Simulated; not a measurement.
# Sb2Te2S, RPBE: a self-consistent calculation at fixed positions

Program: an electronic-structure code (development build), plane waves with its own PAW datasets. The cell is a known structure type with other elements put in, then strained and with its atoms displaced. It was generated, and needn't be a real material.

## Input

Lengths are in Å, energies in eV and positions fractional. Keys for the starting density, mixing and convergence are left out.

```yaml
crystal:
  lattice:
    - [2.103311, 3.702407, -0.058517]
    - [-2.076174, 3.686739, -0.054044]
    - [-0.019702, -2.617898, 9.758526]
  atoms:
    - { symbol: Sb, position: [0.393424, 0.412736, 0.185473] }
    - { symbol: Sb, position: [0.607506, 0.61048, 0.819465] }
    - { symbol: Te, position: [0.797966, 0.775218, 0.355983] }
    - { symbol: Te, position: [0.194399, 0.219632, 0.638107] }
    - { symbol: S, position: [0.004696, 0.994545, 0.003768] }
kpoints:
  mp_grid: { grid: [5, 5, 2], shift: [0.0, 0.5, 0.5] }
magnetization:
  spin_polarized: false
scf:
  occupations: { method: fermi_dirac, width: 0.0602 }
  lower_state_search: "off"
hamiltonian:
  pseudopotentials: { kind: paw }
  xc: rpbe
basis:
  ecutwfc: 420
```

## Result

- Free energy: -27870.1652 eV per cell, -5574.0330 eV per atom (its zero depends on the PAW datasets)
- Energy extrapolated to zero smearing: -27870.1649 eV per cell
- Valence electrons: 68
- k-points at the start of the run: 25
- Spin: not polarised

Electrons near each atom are the smooth valence density's integral over a sphere (radii in Å: Sb 1.40, Te 1.40, S 1.32). The spheres may overlap, only waves up to 11 Å⁻¹ are summed, and the values aren't ionic charges.

| Atom | Electrons |
|---|---|
| Sb 1 | 12.88 |
| Sb 2 | 12.84 |
| Te 3 | 14.08 |
| Te 4 | 14.04 |
| S 5 | 5.16 |

Long-wave Fourier components of the smooth valence density, as its integral over the cell times exp(-iG·r), in electrons:

| h k l | d, Å | Re | Im |
|---|---|---|---|
| 0 0 1 | 9.717 | -1.97 | -0.66 |
| 0 0 2 | 4.859 | -16.3 | 0.07 |
| 1 1 -1 | 3.678 | -8.07 | 1.11 |
| 1 0 0 | 3.613 | -5.43 | 0.11 |
| 0 1 0 | 3.592 | -9.12 | 1.35 |
| 1 0 -1 | 3.554 | -11.7 | -0.07 |
| 1 1 0 | 3.554 | -9.99 | -1.13 |
| 0 1 -1 | 3.530 | -11.3 | 0.01 |
| 1 1 -2 | 3.337 | -0.82 | 0.98 |
| 1 0 1 | 3.241 | -2.97 | 0.59 |
| 0 0 3 | 3.239 | 2.90 | 1.60 |
| 0 1 1 | 3.229 | -0.05 | 1.90 |
| 1 0 -2 | 3.117 | 37.4 | 0.33 |
| 0 1 -2 | 3.098 | 38.3 | -0.87 |

This state isn't known to be the ground state.
